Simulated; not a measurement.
# P3Gd3Pt3, r2SCAN: a self-consistent calculation at fixed positions

Program: an electronic-structure code (development build), plane waves with its own PAW datasets. The cell is a known structure type with other elements put in, then strained and with its atoms displaced. It was generated, and needn't be a real material.

## Input

Lengths are in Å, energies in eV and positions fractional. Keys for the starting density, mixing and convergence are left out.

```yaml
crystal:
  lattice:
    - [7.174116, -0.016259, 0.02443]
    - [-3.601139, 6.247654, -0.020885]
    - [0.01354, -0.005548, 3.999599]
  atoms:
    - { symbol: P, position: [0.760702, 0.015466, 0.514708] }
    - { symbol: P, position: [0.254574, 0.248321, 0.47442] }
    - { symbol: P, position: [0.008075, 0.772405, 0.489365] }
    - { symbol: Gd, position: [0.421754, 0.995074, 0.039121] }
    - { symbol: Gd, position: [0.577565, 0.600588, 0.970382] }
    - { symbol: Gd, position: [0.028487, 0.429508, 0.997376] }
    - { symbol: Pt, position: [0.014443, 0.01043, 0.020419] }
    - { symbol: Pt, position: [0.31008, 0.648726, 0.519453] }
    - { symbol: Pt, position: [0.663257, 0.335655, 0.493198] }
kpoints:
  mp_grid: { grid: [3, 3, 5], shift: [0.5, 0.0, 0.5] }
magnetization:
  spin_polarized: false
scf:
  occupations: { method: fermi_dirac, width: 0.06 }
  lower_state_search: standard
hamiltonian:
  pseudopotentials: { kind: paw }
  xc: r2scan
basis:
  ecutwfc: 500
```

## Result

- Free energy: -67911.0203 eV per cell, -7545.6689 eV per atom (its zero depends on the PAW datasets)
- Energy extrapolated to zero smearing: -67910.9398 eV per cell
- Valence electrons: 123
- k-points at the start of the run: 23
- Spin: not polarised

Electrons near each atom are the smooth valence density's integral over a sphere (radii in Å: P 1.39, Gd 1.40, Pt 1.40). The spheres may overlap, only waves up to 11 Å⁻¹ are summed, and the values aren't ionic charges.

| Atom | Electrons |
|---|---|
| P 1 | 4.35 |
| P 2 | 4.46 |
| P 3 | 4.39 |
| Gd 4 | 15.92 |
| Gd 5 | 15.90 |
| Gd 6 | 15.98 |
| Pt 7 | 17.06 |
| Pt 8 | 17.21 |
| Pt 9 | 17.04 |

Long-wave Fourier components of the smooth valence density, as the integral over the cell of the density times exp(-iG·r), in electrons:

| h k l | d, Å | Re | Im |
|---|---|---|---|
| 0 1 0 | 6.239 | -8.27 | 0.65 |
| 1 -1 0 | 6.232 | -6.98 | 3.29 |
| 1 0 0 | 6.207 | -6.31 | -5.63 |
| 0 0 1 | 3.999 | 16.1 | -1.56 |
| 1 -2 0 | 3.606 | 21.5 | -19.7 |
| 1 1 0 | 3.591 | 18.8 | -13.9 |
| 2 -1 0 | 3.587 | 22.2 | 19.4 |
| 1 -1 1 | 3.377 | 9.66 | 5.69 |
| 0 1 -1 | 3.371 | 17.4 | 8.93 |
| 1 0 1 | 3.369 | 10.6 | -3.39 |
| 0 1 1 | 3.363 | 11.3 | -4.43 |
| 1 0 -1 | 3.355 | 12.9 | -1.08 |
| 1 -1 -1 | 3.355 | 17.2 | 1.58 |
| 0 2 0 | 3.120 | 21.7 | -3.47 |

This state isn't known to be the ground state. Spin polarisation was switched off, and a magnetic state may lie much lower.
